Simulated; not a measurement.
# PtF6CaO, PBE: a self-consistent calculation at fixed positions

Program: an electronic-structure code (development build), plane waves with its own PAW datasets. The cell is a crystal's, with a point defect. It was generated, and needn't be a real material.

## Input

Lengths are in Å, energies in eV and positions fractional. Keys for the starting density, mixing and convergence are left out.

```yaml
crystal:
  lattice:
    - [5.404654, 0.02105, 0.027423]
    - [-2.684097, 4.708823, -0.035658]
    - [-2.670467, 1.538764, 5.079769]
  atoms:
    - { symbol: Pt, position: [0.004494, 0.996399, 0.00356] }
    - { symbol: F, position: [0.261352, 0.090602, 0.801623] }
    - { symbol: F, position: [0.900191, 0.349676, 0.801304] }
    - { symbol: F, position: [0.648584, 0.760856, 0.785419] }
    - { symbol: F, position: [0.751731, 0.901709, 0.194451] }
    - { symbol: F, position: [0.081835, 0.642742, 0.193253] }
    - { symbol: F, position: [0.357529, 0.226984, 0.21264] }
    - { symbol: Ca, position: [0.505686, 0.502554, 0.483535] }
    - { symbol: O, position: [0.249812, 0.725834, 0.841418] }
kpoints:
  mp_grid: { grid: [4, 4, 4], shift: [0.0, 0.5, 0.0] }
magnetization:
  spin_polarized: false
scf:
  occupations: { method: fermi_dirac }
  lower_state_search: "off"
hamiltonian:
  pseudopotentials: { kind: paw }
  xc: pbe
basis:
  ecutwfc: 420
```

## Result

- Free energy: -19751.8590 eV per cell, -2194.6510 eV per atom (its zero depends on the PAW datasets)
- Energy extrapolated to zero smearing: -19751.7639 eV per cell
- Valence electrons: 76
- k-points at the start of the run: 32
- Spin: not polarised

Electrons near each atom are the smooth valence density's integral over a sphere (radii in Å: Pt 1.40, F 0.96, Ca 1.40, O 0.95). The spheres may overlap, only waves up to 11 Å⁻¹ are summed, and the values aren't ionic charges.

| Atom | Electrons |
|---|---|
| Pt 1 | 17.68 |
| F 2 | 6.67 |
| F 3 | 6.68 |
| F 4 | 6.69 |
| F 5 | 6.74 |
| F 6 | 6.73 |
| F 7 | 6.73 |
| Ca 8 | 8.35 |
| O 9 | 5.22 |

Long-wave Fourier components of the smooth valence density, as its integral over the cell times exp(-iG·r), in electrons:

| h k l | d, Å | Re | Im |
|---|---|---|---|
| 0 0 1 | 5.100 | 21.4 | 3.48 |
| 0 1 0 | 4.521 | 9.90 | 5.83 |
| 1 0 0 | 4.503 | 9.07 | -4.53 |
| 1 -1 -1 | 4.454 | 7.32 | 5.21 |
| 1 -1 0 | 4.013 | 18.6 | -1.34 |
| 1 0 -1 | 4.001 | 21.2 | -2.89 |
| 0 1 1 | 4.000 | 19.9 | 2.73 |
| 0 1 -1 | 2.985 | 16.9 | 2.87 |
| 1 0 1 | 2.974 | 17.2 | -2.73 |
| 1 -1 -2 | 2.941 | 14.3 | 3.31 |
| 1 1 0 | 2.728 | 3.36 | 0.26 |
| 1 -2 -1 | 2.710 | 5.13 | 0.76 |
| 2 -1 -1 | 2.702 | 4.39 | 0.77 |
| 1 -1 1 | 2.576 | -0.04 | -4.40 |

This state isn't known to be the ground state.
